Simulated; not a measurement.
# PdSn2, a composed functional: a self-consistent calculation at fixed positions

Program: an electronic-structure code (development build), plane waves with its own PAW datasets. The cell is a known structure type with other elements put in, at an estimated volume. It was generated, and needn't be a real material.

## Input

Lengths are in Å, energies in eV and positions fractional. Keys for the starting density, mixing and convergence are left out.

```yaml
crystal:
  lattice:
    - [0.0, 3.153995, 3.153995]
    - [3.153995, 0.0, 3.153995]
    - [3.153995, 3.153995, 0.0]
  atoms:
    - { symbol: Pd, position: [0.0, 0.0, 0.0] }
    - { symbol: Sn, position: [0.25, 0.25, 0.25] }
    - { symbol: Sn, position: [0.75, 0.75, 0.75] }
kpoints:
  mp_grid: { grid: [3, 3, 3], shift: [0, 0, 0] }
magnetization:
  spin_polarized: false
scf:
  occupations: { method: fermi_dirac, width: 0.0464 }
hamiltonian:
  pseudopotentials: { kind: paw }
  xc:
    exchange: pbe
    correlation: pbe
    exx: [{ coeff: 0.158, omega: 0.996 }, { coeff: 0.13 }]
basis:
  ecutwfc: 420
```

## Result

The hybrid ran on the mesh above. Its free energy and density were then corrected to a 5×5×5 mesh, by adding the change that a PBE run showed between the two meshes.

- Free energy: -19027.8113 eV per cell, -6342.6038 eV per atom (its zero depends on the PAW datasets)
- Valence electrons: 46
- k-points at the start of the run: 4
- Spin: not polarised

Electrons near each atom are the smooth valence density's integral over a sphere (radii in Å: Pd 1.40, Sn 1.40). The spheres may overlap, only waves up to 11 Å⁻¹ are summed, and the values aren't ionic charges.

| Atom | Electrons |
|---|---|
| Pd 1 | 17.60 |
| Sn 2 | 12.34 |
| Sn 3 | 12.34 |

Long-wave Fourier components of the smooth valence density, as the integral over the cell of the density times exp(-iG·r), in electrons:

| h k l | d, Å | Re | Im |
|---|---|---|---|
| 0 0 1 | 3.642 | 13.3 | 0.00 |
| 0 1 0 | 3.642 | 13.3 | 0.00 |
| 1 0 0 | 3.642 | 13.3 | 0.00 |
| 1 1 1 | 3.642 | 13.3 | 0.00 |
| 0 1 1 | 3.154 | -4.85 | 0.00 |
| 1 0 1 | 3.154 | -4.85 | 0.00 |
| 1 1 0 | 3.154 | -4.85 | 0.00 |
| 0 1 -1 | 2.230 | 20.5 | 0.00 |
| 1 0 -1 | 2.230 | 20.5 | 0.00 |
| 1 1 2 | 2.230 | 20.5 | 0.00 |
| 1 -1 0 | 2.230 | 20.5 | 0.00 |
| 1 2 1 | 2.230 | 20.5 | 0.00 |
| 2 1 1 | 2.230 | 20.5 | 0.00 |
| 0 1 2 | 1.902 | 6.75 | 0.00 |

This state isn't known to be the ground state.
